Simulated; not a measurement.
# Sb2C6, r2SCAN: a self-consistent calculation at fixed positions

Program: an electronic-structure code (development build), plane waves with its own PAW datasets. The cell is a known structure type with other elements put in, at an estimated volume. It was generated, and needn't be a real material.

## Input

Lengths are in Å, energies in eV and positions fractional. Keys for the starting density, mixing and convergence are left out.

```yaml
crystal:
  lattice:
    - [4.658217, 0.0, 0.0]
    - [0.0, 4.658217, 0.0]
    - [0.0, 0.0, 4.658217]
  atoms:
    - { symbol: Sb, position: [0.0, 0.0, 0.0] }
    - { symbol: Sb, position: [0.5, 0.5, 0.5] }
    - { symbol: C, position: [0.25, 0.0, 0.5] }
    - { symbol: C, position: [0.5, 0.75, 0.0] }
    - { symbol: C, position: [0.75, 0.0, 0.5] }
    - { symbol: C, position: [0.5, 0.25, 0.0] }
    - { symbol: C, position: [0.0, 0.5, 0.75] }
    - { symbol: C, position: [0.0, 0.5, 0.25] }
kpoints:
  mp_grid: { grid: [4, 4, 4], shift: [0.0, 0.0, 0.0] }
magnetization:
  spin_polarized: false
scf:
  occupations: { method: cold, width: 0.0402 }
  lower_state_search: "off"
hamiltonian:
  pseudopotentials: { kind: paw }
  xc: r2scan
basis:
  ecutwfc: 500
```

## Result

- Free energy: -14478.8523 eV per cell, -1809.8565 eV per atom (its zero depends on the PAW datasets)
- Energy extrapolated to zero smearing: -14478.8527 eV per cell
- Valence electrons: 54
- k-points at the start of the run: 10
- Spin: not polarised

Electrons near each atom are the smooth valence density's integral over a sphere (radii in Å: Sb 1.40, C 1.06). The spheres may overlap, only waves up to 11 Å⁻¹ are summed, and the values aren't ionic charges.

| Atom | Electrons |
|---|---|
| Sb 1 | 12.93 |
| Sb 2 | 12.93 |
| C 3 | 3.19 |
| C 4 | 3.19 |
| C 5 | 3.19 |
| C 6 | 3.19 |
| C 7 | 3.19 |
| C 8 | 3.19 |

Long-wave Fourier components of the smooth valence density, as its integral over the cell times exp(-iG·r), in electrons:

| h k l | d, Å | Re | Im |
|---|---|---|---|
| 0 1 1 | 3.294 | 14.0 | 0.00 |
| 0 1 -1 | 3.294 | 14.0 | 0.00 |
| 1 0 1 | 3.294 | 14.0 | 0.00 |
| 1 0 -1 | 3.294 | 14.0 | 0.00 |
| 1 1 0 | 3.294 | 14.0 | 0.00 |
| 1 -1 0 | 3.294 | 14.0 | 0.00 |
| 0 0 2 | 2.329 | 16.8 | 0.00 |
| 0 2 0 | 2.329 | 16.8 | 0.00 |
| 2 0 0 | 2.329 | 16.8 | 0.00 |
| 0 1 2 | 2.083 | 4.69 | 0.00 |
| 0 1 -2 | 2.083 | 4.69 | 0.00 |
| 0 2 1 | 2.083 | -4.69 | 0.00 |
| 0 2 -1 | 2.083 | -4.69 | 0.00 |
| 1 0 2 | 2.083 | -4.69 | 0.00 |

This state isn't known to be the ground state.
